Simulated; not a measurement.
# K4F6, a composed functional: a self-consistent calculation at fixed positions

Program: an electronic-structure code (development build), plane waves with its own PAW datasets. The cell is a known structure type with other elements put in, at an estimated volume. It was generated, and needn't be a real material.

## Input

Lengths are in Å, energies in eV and positions fractional. Keys for the starting density, mixing and convergence are left out.

```yaml
crystal:
  lattice:
    - [-4.339685, 0.0, 4.055654]
    - [4.339685, 0.0, 4.055654]
    - [0.0, 6.584924, 4.055654]
  atoms:
    - { symbol: K, position: [0.718, 0.282, 0.0] }
    - { symbol: K, position: [0.282, 0.718, 0.0] }
    - { symbol: K, position: [0.75, 0.25, 0.5] }
    - { symbol: K, position: [0.25, 0.75, 0.5] }
    - { symbol: F, position: [0.1333, 0.1333, 0.147] }
    - { symbol: F, position: [0.2803, 0.2803, 0.853] }
    - { symbol: F, position: [0.8667, 0.8667, 0.853] }
    - { symbol: F, position: [0.7197, 0.7197, 0.147] }
    - { symbol: F, position: [0.8519, 0.8519, 0.2962] }
    - { symbol: F, position: [0.1481, 0.1481, 0.7038] }
kpoints:
  mp_grid: { grid: [4, 4, 3], shift: [0.0, 0.0, 0.5] }
magnetization:
  spin_polarized: false
scf:
  occupations: { method: fermi_dirac }
  lower_state_search: "off"
hamiltonian:
  pseudopotentials: { kind: paw }
  xc: { exchange: b88, correlation: lda }
basis:
  ecutwfc: 420
```

## Result

- Free energy: -11165.5609 eV per cell, -1116.5561 eV per atom (its zero depends on the PAW datasets)
- Energy extrapolated to zero smearing: -11165.5560 eV per cell
- Valence electrons: 78
- k-points at the start of the run: 17
- Spin: not polarised

Electrons near each atom are the smooth valence density's integral over a sphere (radii in Å: K 1.40, F 0.96). The spheres may overlap, only waves up to 11 Å⁻¹ are summed, and the values aren't ionic charges.

| Atom | Electrons |
|---|---|
| K 1 | 7.78 |
| K 2 | 7.78 |
| K 3 | 7.78 |
| K 4 | 7.78 |
| F 5 | 6.59 |
| F 6 | 6.59 |
| F 7 | 6.59 |
| F 8 | 6.59 |
| F 9 | 6.59 |
| F 10 | 6.59 |

Long-wave Fourier components of the smooth valence density, as its integral over the cell times exp(-iG·r), in electrons:

| h k l | d, Å | Re | Im |
|---|---|---|---|
| 0 0 1 | 6.585 | 12.6 | 0.00 |
| 0 1 0 | 5.404 | 11.5 | 0.00 |
| 0 1 1 | 5.404 | 11.5 | 0.00 |
| 1 0 0 | 5.404 | 11.5 | 0.00 |
| 1 0 1 | 5.404 | 11.5 | 0.00 |
| 1 -1 0 | 4.340 | 13.7 | 0.00 |
| 1 1 1 | 4.056 | -9.09 | 0.00 |
| 1 -1 1 | 3.624 | 11.8 | 0.00 |
| 1 -1 -1 | 3.624 | 11.8 | 0.00 |
| 0 1 2 | 3.527 | -12.4 | 0.00 |
| 0 1 -1 | 3.527 | -12.4 | 0.00 |
| 1 0 2 | 3.527 | -12.4 | 0.00 |
| 1 0 -1 | 3.527 | -12.4 | 0.00 |
| 1 1 0 | 3.453 | 7.07 | 0.00 |

This state isn't known to be the ground state.
